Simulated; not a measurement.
# Li2Ag2Si4Ce2Mn2, RPBE: a self-consistent calculation at fixed positions

Program: an electronic-structure code (development build), plane waves with its own PAW datasets. The cell is a stack of two films. It was generated, and needn't be a real material.

## Input

Lengths are in Å, energies in eV and positions fractional. Keys for the starting density, mixing and convergence are left out.

```yaml
crystal:
  lattice:
    - [3.7183, -0.064588, 0.02496]
    - [-0.065277, 3.659725, -0.027775]
    - [0.112605, -0.123982, 16.69327]
  atoms:
    - { symbol: Li, position: [0.43618, 0.630511, 0.111802] }
    - { symbol: Li, position: [0.441873, 0.629797, 0.259237] }
    - { symbol: Ag, position: [0.934403, 0.14232, 0.038255] }
    - { symbol: Ag, position: [0.931834, 0.143771, 0.187022] }
    - { symbol: Si, position: [0.969597, 0.774187, 0.551604] }
    - { symbol: Si, position: [0.495431, 0.767785, 0.457666] }
    - { symbol: Ce, position: [0.985059, 0.262008, 0.366426] }
    - { symbol: Ce, position: [0.506154, 0.264474, 0.642066] }
    - { symbol: Si, position: [0.987133, 0.774706, 0.745959] }
    - { symbol: Si, position: [0.495644, 0.282207, 0.94971] }
    - { symbol: Mn, position: [0.981915, 0.275123, 0.845896] }
    - { symbol: Mn, position: [0.480516, 0.764786, 0.847142] }
kpoints:
  mp_grid: { grid: [5, 5, 1], shift: [0.0, 0.0, 0.5] }
magnetization:
  spin_polarized: false
scf:
  occupations: { method: fermi_dirac }
  lower_state_search: "off"
hamiltonian:
  pseudopotentials: { kind: paw }
  xc: rpbe
basis:
  ecutwfc: 420
```

## Result

- Free energy: -39141.1782 eV per cell, -3261.7649 eV per atom (its zero depends on the PAW datasets)
- Energy extrapolated to zero smearing: -39140.8539 eV per cell
- Valence electrons: 114
- k-points at the start of the run: 13
- Spin: not polarised

Electrons near each atom are the smooth valence density's integral over a sphere (radii in Å: Li 1.40, Ag 1.40, Si 1.40, Ce 1.40, Mn 1.40). The spheres may overlap, only waves up to 11 Å⁻¹ are summed, and the values aren't ionic charges.

| Atom | Electrons |
|---|---|
| Li 1 | 2.67 |
| Li 2 | 2.78 |
| Ag 3 | 18.25 |
| Ag 4 | 18.12 |
| Si 5 | 3.39 |
| Si 6 | 3.37 |
| Ce 7 | 9.41 |
| Ce 8 | 9.38 |
| Si 9 | 3.43 |
| Si 10 | 3.51 |
| Mn 11 | 14.59 |
| Mn 12 | 14.58 |

Long-wave Fourier components of the smooth valence density, as its integral over the cell times exp(-iG·r), in electrons:

| h k l | d, Å | Re | Im |
|---|---|---|---|
| 0 0 1 | 16.691 | 25.5 | 3.43 |
| 0 0 2 | 8.345 | -7.27 | 4.92 |
| 0 0 3 | 5.564 | -16.4 | 0.71 |
| 0 0 4 | 4.173 | -18.9 | -11.0 |
| 1 0 0 | 3.716 | 22.4 | 11.4 |
| 0 1 0 | 3.658 | 13.6 | -28.0 |
| 1 0 1 | 3.638 | 20.1 | -12.5 |
| 1 0 -1 | 3.618 | 8.81 | 25.1 |
| 0 1 -1 | 3.584 | 21.9 | -2.34 |
| 0 1 1 | 3.562 | -1.03 | -19.1 |
| 1 0 2 | 3.412 | 7.52 | -3.53 |
| 1 0 -2 | 3.379 | -4.35 | 6.37 |
| 0 1 -2 | 3.368 | 13.3 | 8.16 |
| 0 0 5 | 3.338 | 21.1 | -28.1 |

This state isn't known to be the ground state.
